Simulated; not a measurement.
# Y2Rb2S4, HSE06: a self-consistent calculation at fixed positions

Program: an electronic-structure code (development build), plane waves with its own PAW datasets. The cell is strained, with displaced atoms. It was generated, and needn't be a real material.

## Input

Lengths are in Å, energies in eV and positions fractional. Keys for the starting density, mixing and convergence are left out.

```yaml
crystal:
  lattice:
    - [5.854899, 3.369706, 0.032922]
    - [-1.953958, 3.373733, 0.012952]
    - [-1.93401, 1.16423, 7.486301]
  atoms:
    - { symbol: "Y", position: [0.248568, 0.247902, 0.508394] }
    - { symbol: "Y", position: [0.762907, 0.747372, 0.510968] }
    - { symbol: Rb, position: [0.995992, 0.976281, 0.006686] }
    - { symbol: Rb, position: [0.501706, 0.479628, 0.016033] }
    - { symbol: S, position: [0.122268, 0.630911, 0.684875] }
    - { symbol: S, position: [0.619431, 0.151913, 0.692624] }
    - { symbol: S, position: [0.380665, 0.835043, 0.300488] }
    - { symbol: S, position: [0.895795, 0.36691, 0.294824] }
kpoints:
  mp_grid: { grid: [2, 3, 2], shift: [0, 0, 0] }
magnetization:
  spin_polarized: false
scf:
  occupations: { method: cold, width: 0.0461 }
hamiltonian:
  pseudopotentials: { kind: paw }
  xc: hse06
basis:
  ecutwfc: 420
```

## Result

The hybrid ran on the mesh above. Its free energy and density were then corrected to a 3×5×3 mesh, by adding the change that a PBE run showed between the two meshes.

- Free energy: -17867.6187 eV per cell, -2233.4523 eV per atom (its zero depends on the PAW datasets)
- Valence electrons: 64
- k-points at the start of the run: 8
- Spin: not polarised

Electrons near each atom are the smooth valence density's integral over a sphere (radii in Å: Y 1.40, Rb 1.40, S 1.32). The spheres may overlap, only waves up to 11 Å⁻¹ are summed, and the values aren't ionic charges.

| Atom | Electrons |
|---|---|
| Y 1 | 8.95 |
| Y 2 | 8.87 |
| Rb 3 | 7.52 |
| Rb 4 | 7.51 |
| S 5 | 5.56 |
| S 6 | 5.50 |
| S 7 | 5.45 |
| S 8 | 5.47 |

Long-wave Fourier components of the smooth valence density, as the integral over the cell of the density times exp(-iG·r), in electrons:

| h k l | d, Å | Re | Im |
|---|---|---|---|
| 0 0 1 | 7.485 | -10.7 | -0.34 |
| 1 0 0 | 6.689 | 1.05 | -0.22 |
| 1 0 -1 | 5.374 | -0.36 | 0.67 |
| 1 0 1 | 4.675 | -1.18 | 0.64 |
| 0 1 1 | 3.779 | 1.00 | 0.48 |
| 0 1 0 | 3.767 | -1.04 | 0.23 |
| 0 0 2 | 3.743 | 11.8 | -4.03 |
| 1 0 -2 | 3.479 | 0.27 | -0.22 |
| 2 0 0 | 3.345 | -0.64 | 0.85 |
| 1 -1 -1 | 3.343 | -0.05 | -0.91 |
| 1 1 0 | 3.330 | -1.27 | 1.68 |
| 1 1 1 | 3.239 | 8.65 | -0.71 |
| 1 -1 0 | 3.236 | 8.35 | -1.12 |
| 2 0 -1 | 3.226 | 8.57 | 1.84 |

This state isn't known to be the ground state.
